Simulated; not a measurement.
# O6B2Tl6, PBE: a self-consistent calculation at fixed positions

Program: an electronic-structure code (development build), plane waves with its own PAW datasets. The cell is a slab in vacuum. It was generated, and needn't be a real material.

## Input

Lengths are in Å, energies in eV and positions fractional. Keys for the starting density, mixing and convergence are left out.

```yaml
crystal:
  lattice:
    - [9.243224, 0.0, 0.0]
    - [-4.333695, -8.504573, 0.0]
    - [0.0, 0.0, 21.87661578]
  atoms:
    - { symbol: O, position: [0.143192, 0.569334, 0.43077764] }
    - { symbol: O, position: [0.525245, 0.329623, 0.47903451] }
    - { symbol: O, position: [0.377982, 0.776403, 0.47481206] }
    - { symbol: O, position: [0.801001, 0.340138, 0.48671767] }
    - { symbol: O, position: [0.435926, 0.57269, 0.43306902] }
    - { symbol: O, position: [0.580359, 0.120993, 0.43663259] }
    - { symbol: B, position: [0.315369, 0.644787, 0.44342388] }
    - { symbol: B, position: [0.632849, 0.271342, 0.46600462] }
    - { symbol: Tl, position: [0.250622, 0.110283, 0.54775867] }
    - { symbol: Tl, position: [0.177964, 0.732392, 0.56922236] }
    - { symbol: Tl, position: [0.928906, 0.612576, 0.44392986] }
    - { symbol: Tl, position: [0.558457, 0.560622, 0.52318736] }
    - { symbol: Tl, position: [0.62277, 0.93723, 0.50272508] }
    - { symbol: Tl, position: [0.000247, 0.265461, 0.46624149] }
kpoints:
  mp_grid: { grid: [3, 2, 1], shift: [0.5, 0.0, 0.0] }
magnetization:
  spin_polarized: false
scf:
  occupations: { method: fermi_dirac }
hamiltonian:
  pseudopotentials: { kind: paw }
  xc: pbe
basis:
  ecutwfc: 420
```

## Result

- Free energy: -72379.2681 eV per cell, -5169.9477 eV per atom (its zero depends on the PAW datasets)
- Energy extrapolated to zero smearing: -72379.2059 eV per cell
- Valence electrons: 120
- k-points at the start of the run: 4
- Spin: not polarised

Electrons near each atom are the smooth valence density's integral over a sphere (radii in Å: O 0.95, B 1.15, Tl 1.40). The spheres may overlap, only waves up to 11 Å⁻¹ are summed, and the values aren't ionic charges.

| Atom | Electrons |
|---|---|
| O 1 | 5.73 |
| O 2 | 5.76 |
| O 3 | 5.87 |
| O 4 | 5.72 |
| O 5 | 5.58 |
| O 6 | 5.66 |
| B 7 | 4.71 |
| B 8 | 4.78 |
| Tl 9 | 11.09 |
| Tl 10 | 11.12 |
| Tl 11 | 11.21 |
| Tl 12 | 11.23 |
| Tl 13 | 11.25 |
| Tl 14 | 11.15 |

Long-wave Fourier components of the smooth valence density, as its integral over the cell times exp(-iG·r), in electrons:

| h k l | d, Å | Re | Im |
|---|---|---|---|
| 0 0 1 | 21.877 | -114 | -7.33 |
| 0 0 2 | 10.938 | 96.2 | 13.6 |
| 0 1 0 | 8.505 | -15.8 | 5.15 |
| 1 0 0 | 8.236 | -10.3 | -6.65 |
| 1 -1 0 | 8.005 | -20.6 | 1.46 |
| 0 1 1 | 7.927 | 11.8 | 3.92 |
| 0 1 -1 | 7.927 | 17.2 | -11.6 |
| 1 0 1 | 7.707 | 17.0 | 4.13 |
| 1 0 -1 | 7.707 | 4.45 | 5.72 |
| 1 -1 1 | 7.518 | 24.0 | 3.64 |
| 1 -1 -1 | 7.518 | 13.6 | -7.58 |
| 0 0 3 | 7.292 | -71.4 | -18.1 |
| 0 1 2 | 6.714 | -6.05 | -13.6 |
| 0 1 -2 | 6.714 | -15.9 | 14.4 |

This state isn't known to be the ground state.
